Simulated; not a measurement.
# Cs2Hg2Cl6, PBE: a self-consistent calculation at fixed positions

Program: an electronic-structure code (development build), plane waves with its own PAW datasets. The cell is a slab in vacuum. It was generated, and needn't be a real material.

## Input

Lengths are in Å, energies in eV and positions fractional. Keys for the starting density, mixing and convergence are left out.

```yaml
crystal:
  lattice:
    - [5.460106, 0.0, 0.0]
    - [-0.017697, -5.473124, 0.0]
    - [0.0, 0.0, 26.04018475]
  atoms:
    - { symbol: Cs, position: [0.996543, 0.997326, 0.3419868] }
    - { symbol: Cs, position: [0.00993, 0.999349, 0.55204157] }
    - { symbol: Hg, position: [0.491971, 0.489146, 0.44664961] }
    - { symbol: Hg, position: [0.523358, 0.502924, 0.6580132] }
    - { symbol: Cl, position: [0.503371, 0.003159, 0.44580059] }
    - { symbol: Cl, position: [0.510742, 0.999565, 0.65740773] }
    - { symbol: Cl, position: [0.014015, 0.4925, 0.44671031] }
    - { symbol: Cl, position: [0.017385, 0.500572, 0.65692139] }
    - { symbol: Cl, position: [0.504212, 0.515024, 0.34262869] }
    - { symbol: Cl, position: [0.511719, 0.516355, 0.55223429] }
kpoints:
  mp_grid: { grid: [4, 4, 1], shift: [0.0, 0.0, 0.0] }
magnetization:
  spin_polarized: false
scf:
  occupations: { method: fermi_dirac }
hamiltonian:
  pseudopotentials: { kind: paw }
  xc: pbe
basis:
  ecutwfc: 420
```

## Result

- Free energy: -45456.4906 eV per cell, -4545.6491 eV per atom (its zero depends on the PAW datasets)
- Energy extrapolated to zero smearing: -45456.4733 eV per cell
- Valence electrons: 100
- k-points at the start of the run: 10
- Spin: not polarised

Electrons near each atom are the smooth valence density's integral over a sphere (radii in Å: Cs 1.40, Hg 1.40, Cl 1.28). The spheres may overlap, only waves up to 11 Å⁻¹ are summed, and the values aren't ionic charges.

| Atom | Electrons |
|---|---|
| Cs 1 | 6.66 |
| Cs 2 | 6.67 |
| Hg 3 | 18.36 |
| Hg 4 | 18.31 |
| Cl 5 | 6.16 |
| Cl 6 | 6.11 |
| Cl 7 | 6.17 |
| Cl 8 | 6.12 |
| Cl 9 | 6.15 |
| Cl 10 | 6.15 |

Long-wave Fourier components of the smooth valence density, as the integral over the cell of the density times exp(-iG·r), in electrons:

| h k l | d, Å | Re | Im |
|---|---|---|---|
| 0 0 1 | 26.040 | -73.9 | 9.03 |
| 0 0 2 | 13.020 | 18.6 | -4.97 |
| 0 0 3 | 8.680 | 20.5 | -12.2 |
| 0 0 4 | 6.510 | -19.3 | 29.1 |
| 0 1 0 | 5.473 | -33.0 | 0.08 |
| 1 0 0 | 5.460 | -33.0 | 1.31 |
| 0 1 1 | 5.356 | 24.1 | -8.24 |
| 0 1 -1 | 5.356 | 25.0 | 8.88 |
| 1 0 1 | 5.344 | 22.4 | -8.59 |
| 1 0 -1 | 5.344 | 26.5 | 8.11 |
| 0 0 5 | 5.208 | -5.62 | -31.9 |
| 0 1 2 | 5.045 | -5.19 | 3.78 |
| 0 1 -2 | 5.045 | -7.25 | -5.95 |
| 1 0 2 | 5.035 | -3.67 | 2.66 |

This state isn't known to be the ground state.
